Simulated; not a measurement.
# ZrTe3AsAg2Cs2, r2SCAN: a self-consistent calculation at fixed positions

Program: an electronic-structure code (development build), plane waves with its own PAW datasets. The cell is a crystal's, with a point defect. It was generated, and needn't be a real material.

## Input

Lengths are in Å, energies in eV and positions fractional. Keys for the starting density, mixing and convergence are left out.

```yaml
crystal:
  lattice:
    - [6.228557, 0.050214, -0.0096]
    - [3.055778, -7.367387, 0.030451]
    - [0.009615, 0.030304, -6.374546]
  atoms:
    - { symbol: Zr, position: [0.014241, 0.995826, 0.009099] }
    - { symbol: Te, position: [0.137322, 0.199346, 0.261281] }
    - { symbol: Te, position: [0.855801, 0.780926, 0.25613] }
    - { symbol: Te, position: [0.370941, 0.80196, 0.757819] }
    - { symbol: As, position: [0.649355, 0.225743, 0.741835] }
    - { symbol: Ag, position: [0.989308, 0.016218, 0.51429] }
    - { symbol: Ag, position: [0.48809, 0.971746, 0.045473] }
    - { symbol: Cs, position: [0.485687, 0.516927, 0.240695] }
    - { symbol: Cs, position: [0.02067, 0.489741, 0.786299] }
kpoints:
  mp_grid: { grid: [3, 3, 3], shift: [0.0, 0.5, 0.5] }
magnetization:
  spin_polarized: false
scf:
  occupations: { method: fermi_dirac }
  lower_state_search: "off"
hamiltonian:
  pseudopotentials: { kind: paw }
  xc: r2scan
basis:
  ecutwfc: 500
```

## Result

- Free energy: -56629.1944 eV per cell, -6292.1327 eV per atom (its zero depends on the PAW datasets)
- Energy extrapolated to zero smearing: -56629.1208 eV per cell
- Valence electrons: 131
- k-points at the start of the run: 14
- Spin: not polarised

Electrons near each atom are the smooth valence density's integral over a sphere (radii in Å: Zr 1.40, Te 1.40, As 1.40, Ag 1.40, Cs 1.40). The spheres may overlap, only waves up to 11 Å⁻¹ are summed, and the values aren't ionic charges.

| Atom | Electrons |
|---|---|
| Zr 1 | 10.10 |
| Te 2 | 14.36 |
| Te 3 | 14.27 |
| Te 4 | 14.30 |
| As 5 | 13.89 |
| Ag 6 | 18.19 |
| Ag 7 | 18.29 |
| Cs 8 | 6.70 |
| Cs 9 | 6.70 |

Long-wave Fourier components of the smooth valence density, as its integral over the cell times exp(-iG·r), in electrons:

| h k l | d, Å | Re | Im |
|---|---|---|---|
| 0 1 0 | 7.391 | 45.0 | 2.24 |
| 0 0 1 | 6.374 | 9.66 | -4.37 |
| 1 0 0 | 5.772 | 9.44 | -1.10 |
| 1 1 0 | 5.707 | 9.89 | -8.97 |
| 0 1 -1 | 4.850 | 3.26 | 9.98 |
| 0 1 1 | 4.805 | 8.84 | 2.32 |
| 1 0 1 | 4.293 | -22.8 | -19.5 |
| 1 0 -1 | 4.265 | -20.8 | 12.0 |
| 1 1 -1 | 4.254 | -21.0 | -27.7 |
| 1 1 1 | 4.250 | -22.1 | 19.3 |
| 1 -1 0 | 3.895 | 7.35 | 3.40 |
| 1 2 0 | 3.835 | 8.32 | -16.1 |
| 0 2 0 | 3.696 | 4.14 | 3.01 |
| 1 -1 1 | 3.337 | -21.4 | -41.0 |

This state isn't known to be the ground state.
